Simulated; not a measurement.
# Pb2Co4O8, PBE: a self-consistent calculation at fixed positions

Program: an electronic-structure code (development build), plane waves with its own PAW datasets. The cell is a known structure type with other elements put in, at an estimated volume, with no exact symmetry. It was generated, and needn't be a real material.

## Input

Lengths are in Å, energies in eV and positions fractional. Keys for the starting density, mixing and convergence are left out.

```yaml
crystal:
  lattice:
    - [2.70472628, 0.0, 4.3224649]
    - [0.0, 8.11770893, 0.0]
    - [-2.39499338, 0.0, 4.3224649]
  atoms:
    - { symbol: Pb, position: [0.0599, 0.25, 0.9703], spin: 0.0 }
    - { symbol: Pb, position: [0.947, 0.7501, 0.027], spin: 0.0 }
    - { symbol: Co, position: [0.3488, 0.0535, 0.3639], spin: 3.0 }
    - { symbol: Co, position: [0.6585, 0.9486, 0.7095], spin: 3.0 }
    - { symbol: Co, position: [0.6576, 0.5523, 0.7098], spin: 3.0 }
    - { symbol: Co, position: [0.3478, 0.4476, 0.364], spin: 3.0 }
    - { symbol: O, position: [0.3684, 0.0607, 0.0031], spin: 0.0 }
    - { symbol: O, position: [0.3668, 0.4426, 0.9999], spin: 0.0 }
    - { symbol: O, position: [0.0042, 0.9985, 0.6711], spin: 0.0 }
    - { symbol: O, position: [0.001, 0.5028, 0.6714], spin: 0.0 }
    - { symbol: O, position: [0.6349, 0.8408, 0.3663], spin: 0.0 }
    - { symbol: O, position: [0.6399, 0.5608, 0.3643], spin: 0.0 }
    - { symbol: O, position: [0.6242, 0.7523, 0.8641], spin: 0.0 }
    - { symbol: O, position: [0.3868, 0.2494, 0.4838], spin: 0.0 }
kpoints:
  mp_grid: { grid: [4, 3, 4], shift: [0.0, 0.0, 0.0] }
magnetization:
  spin_polarized: true
scf:
  occupations: { method: fermi_dirac }
hamiltonian:
  pseudopotentials: { kind: paw }
  xc: pbe
basis:
  ecutwfc: 420
```

## Result

- Free energy: -48845.3706 eV per cell, -3488.9550 eV per atom (its zero depends on the PAW datasets)
- Energy extrapolated to zero smearing: -48845.2102 eV per cell
- Valence electrons: 144
- k-points at the start of the run: 26
- Spin: collinear
- Total spin moment of the cell: about 0.1 μB

Electrons near each atom are the smooth valence density's integral over a sphere (radii in Å: Pb 1.40, Co 1.39, O 0.95). The spheres may overlap, only waves up to 11 Å⁻¹ are summed, and the values aren't ionic charges. The spin moments are the program's own, from other spheres that don't overlap.

| Atom | Electrons | Spin moment, μB |
|---|---|---|
| Pb 1 | 12.04 | 0.00 |
| Pb 2 | 12.55 | 0.00 |
| Co 3 | 18.05 | -1.79 |
| Co 4 | 18.25 | 1.79 |
| Co 5 | 18.68 | -1.76 |
| Co 6 | 18.56 | 1.78 |
| O 7 | 5.81 | 0.00 |
| O 8 | 5.81 | -0.01 |
| O 9 | 5.77 | 0.01 |
| O 10 | 5.77 | -0.01 |
| O 11 | 5.79 | 0.02 |
| O 12 | 5.79 | 0.01 |
| O 13 | 5.81 | -0.01 |
| O 14 | 5.82 | -0.01 |

Long-wave Fourier components of the smooth valence density, as its integral over the cell times exp(-iG·r), in electrons:

| h k l | d, Å | Re | Im |
|---|---|---|---|
| 0 1 0 | 8.118 | -2.17 | 2.86 |
| 1 0 0 | 4.461 | -24.8 | 0.50 |
| 0 0 1 | 4.323 | -9.60 | 11.0 |
| 1 0 1 | 4.322 | -9.41 | 11.3 |
| 0 2 0 | 4.059 | 34.4 | 0.74 |
| 1 1 0 | 3.909 | -34.3 | -2.06 |
| 1 -1 0 | 3.909 | 36.4 | -0.77 |
| 0 1 1 | 3.816 | -10.9 | 5.71 |
| 0 1 -1 | 3.816 | 13.3 | 2.81 |
| 1 1 1 | 3.815 | 11.4 | -3.34 |
| 1 -1 1 | 3.815 | -15.3 | 3.92 |
| 1 2 0 | 3.002 | -26.8 | -3.75 |
| 1 -2 0 | 3.002 | -24.9 | -2.59 |
| 0 2 1 | 2.959 | -28.6 | 7.37 |

This state isn't known to be the ground state.
